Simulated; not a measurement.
# FeF6Rb2Cs, r2SCAN +U: a self-consistent calculation at fixed positions

Program: an electronic-structure code (development build), plane waves with its own PAW datasets. The cell is a known structure type with other elements put in, then strained and with its atoms displaced. It was generated, and needn't be a real material.

## Input

Lengths are in Å, energies in eV and positions fractional. Keys for the starting density, mixing and convergence are left out.

```yaml
crystal:
  lattice:
    - [0.101401, 4.631424, 4.496748]
    - [4.512747, 0.078929, 4.519221]
    - [4.477414, 4.618564, 0.114262]
  atoms:
    - { symbol: Fe, position: [0.00318, 0.00676, 0.98229] }
    - { symbol: F, position: [0.787924, 0.21542, 0.199003] }
    - { symbol: F, position: [0.218929, 0.799963, 0.211926] }
    - { symbol: F, position: [0.227172, 0.787085, 0.779575] }
    - { symbol: F, position: [0.782769, 0.230348, 0.783061] }
    - { symbol: F, position: [0.218446, 0.234783, 0.774528] }
    - { symbol: F, position: [0.807821, 0.779963, 0.21609] }
    - { symbol: Rb, position: [0.271868, 0.224493, 0.256038] }
    - { symbol: Rb, position: [0.729216, 0.757688, 0.75427] }
    - { symbol: Cs, position: [0.479366, 0.512301, 0.513391] }
kpoints:
  mp_grid: { grid: [4, 4, 4], shift: [0.5, 0.0, 0.5] }
magnetization:
  spin_polarized: true
scf:
  occupations: { method: fermi_dirac, width: 0.1302 }
hamiltonian:
  pseudopotentials: { kind: paw }
  xc: r2scan
  hubbard:
    projectors: all-electron-ortho-atomic
    sites:
      - { species: Fe, l: d, u_eff: 2.38 }
      - { species: F, l: p, u_eff: 0.0 }
    v: [{ species: [Fe, F], l: [d, p], v: 1.3, r_cut: 2.254 }]
basis:
  ecutwfc: 500
```

## Result

- Free energy: -21596.4729 eV per cell, -2159.6473 eV per atom (its zero depends on the PAW datasets)
- Energy extrapolated to zero smearing: -21596.4729 eV per cell
- Valence electrons: 85
- k-points at the start of the run: 32
- Spin: collinear
- Total spin moment of the cell: about 5.0 μB

Electrons near each atom are the smooth valence density's integral over a sphere (radii in Å: Fe 1.40, F 0.96, Rb 1.40, Cs 1.40). The spheres may overlap, only waves up to 11 Å⁻¹ are summed, and the values aren't ionic charges. The spin moments are the program's own, from other spheres that don't overlap.

| Atom | Electrons | Spin moment, μB |
|---|---|---|
| Fe 1 | 16.13 | 3.95 |
| F 2 | 6.75 | 0.12 |
| F 3 | 6.73 | 0.09 |
| F 4 | 6.78 | 0.11 |
| F 5 | 6.75 | 0.11 |
| F 6 | 6.76 | 0.09 |
| F 7 | 6.76 | 0.12 |
| Rb 8 | 7.44 | 0.00 |
| Rb 9 | 7.44 | 0.00 |
| Cs 10 | 6.86 | 0.01 |

Long-wave Fourier components of the smooth valence density, as its integral over the cell times exp(-iG·r), in electrons:

| h k l | d, Å | Re | Im |
|---|---|---|---|
| 1 1 1 | 5.301 | 17.6 | 0.31 |
| 0 1 0 | 5.181 | 16.6 | -0.42 |
| 1 0 0 | 5.142 | 14.6 | -1.46 |
| 0 0 1 | 5.122 | 16.1 | 2.28 |
| 1 0 1 | 4.585 | 20.4 | 1.32 |
| 1 1 0 | 4.449 | 20.3 | -1.69 |
| 0 1 1 | 4.442 | 20.6 | -2.16 |
| 2 1 1 | 3.225 | 15.0 | 3.16 |
| 1 1 2 | 3.213 | 15.0 | 0.46 |
| 1 2 1 | 3.193 | 14.6 | -0.18 |
| 1 -1 0 | 3.168 | 13.8 | -0.52 |
| 0 1 -1 | 3.161 | 13.7 | 0.16 |
| 1 0 -1 | 3.097 | 14.1 | 1.50 |
| 2 1 2 | 2.784 | 7.52 | 1.55 |

This state isn't known to be the ground state.
